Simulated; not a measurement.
# Mg4Se11AsP4, r2SCAN: a self-consistent calculation at fixed positions

Program: an electronic-structure code (development build), plane waves with its own PAW datasets. The cell is a crystal's, with a point defect. It was generated, and needn't be a real material.

## Input

Lengths are in Å, energies in eV and positions fractional. Keys for the starting density, mixing and convergence are left out.

```yaml
crystal:
  lattice:
    - [6.336219, 3.672375, -6.776056]
    - [-3.211726, 5.559762, -0.013377]
    - [3.174464, 1.815509, 6.770741]
  atoms:
    - { symbol: Mg, position: [0.348229, 0.484653, 0.854051] }
    - { symbol: Mg, position: [0.825131, 0.946382, 0.307641] }
    - { symbol: Mg, position: [0.169954, 0.975075, 0.645281] }
    - { symbol: Mg, position: [0.662045, 0.496921, 0.175237] }
    - { symbol: Se, position: [0.084051, 0.844101, 0.302768] }
    - { symbol: Se, position: [0.585119, 0.307397, 0.860838] }
    - { symbol: Se, position: [0.427384, 0.855085, 0.674702] }
    - { symbol: Se, position: [0.930662, 0.339918, 0.165209] }
    - { symbol: Se, position: [0.253864, 0.341613, 0.491599] }
    - { symbol: Se, position: [0.772182, 0.818332, 0.999765] }
    - { symbol: Se, position: [0.428419, 0.685372, 0.175488] }
    - { symbol: Se, position: [0.914563, 0.131945, 0.651342] }
    - { symbol: As, position: [0.090207, 0.667106, 0.848534] }
    - { symbol: Se, position: [0.577623, 0.182293, 0.331479] }
    - { symbol: Se, position: [0.241825, 0.178214, 0.980563] }
    - { symbol: Se, position: [0.741845, 0.644838, 0.51428] }
    - { symbol: P, position: [0.060085, 0.539371, 0.398385] }
    - { symbol: P, position: [0.558832, 0.995272, 0.898449] }
    - { symbol: P, position: [0.459594, 0.985711, 0.145431] }
    - { symbol: P, position: [0.967204, 0.482836, 0.600481] }
kpoints:
  mp_grid: { grid: [2, 3, 3], shift: [0.0, 0.0, 0.5] }
magnetization:
  spin_polarized: false
scf:
  occupations: { method: fermi_dirac, width: 0.0149 }
  lower_state_search: "off"
hamiltonian:
  pseudopotentials: { kind: paw }
  xc: r2scan
basis:
  ecutwfc: 500
```

## Result

- Free energy: -75875.3152 eV per cell, -3793.7658 eV per atom (its zero depends on the PAW datasets)
- Energy extrapolated to zero smearing: -75875.3122 eV per cell
- Valence electrons: 251
- k-points at the start of the run: 10
- Spin: not polarised

Electrons near each atom are the smooth valence density's integral over a sphere (radii in Å: Mg 1.40, Se 1.40, As 1.40, P 1.39). The spheres may overlap, only waves up to 11 Å⁻¹ are summed, and the values aren't ionic charges.

| Atom | Electrons |
|---|---|
| Mg 1 | 8.94 |
| Mg 2 | 8.95 |
| Mg 3 | 8.90 |
| Mg 4 | 8.98 |
| Se 5 | 15.20 |
| Se 6 | 15.35 |
| Se 7 | 15.25 |
| Se 8 | 15.01 |
| Se 9 | 15.06 |
| Se 10 | 15.05 |
| Se 11 | 15.42 |
| Se 12 | 14.95 |
| As 13 | 13.96 |
| Se 14 | 15.31 |
| Se 15 | 14.95 |
| Se 16 | 14.97 |
| P 17 | 5.19 |
| P 18 | 5.21 |
| P 19 | 5.37 |
| P 20 | 4.86 |

Long-wave Fourier components of the smooth valence density, as its integral over the cell times exp(-iG·r), in electrons:

| h k l | d, Å | Re | Im |
|---|---|---|---|
| 1 0 0 | 9.664 | -1.60 | 0.56 |
| 0 0 1 | 7.453 | 4.39 | -5.64 |
| 1 0 -1 | 6.772 | -38.3 | 2.00 |
| 0 1 0 | 6.421 | 2.49 | 2.38 |
| 1 1 0 | 5.352 | 0.62 | 3.44 |
| 1 -1 0 | 5.344 | 9.04 | -5.23 |
| 1 0 1 | 5.299 | 5.99 | -1.09 |
| 0 1 -1 | 4.873 | -10.2 | -5.12 |
| 0 1 1 | 4.856 | -3.66 | 4.62 |
| 2 0 0 | 4.832 | -1.00 | -2.45 |
| 1 1 -1 | 4.669 | 0.35 | 7.66 |
| 1 -1 -1 | 4.650 | 1.19 | -0.17 |
| 2 0 -1 | 4.612 | 6.57 | 6.06 |
| 1 -1 1 | 4.090 | -1.57 | -1.76 |

This state isn't known to be the ground state.
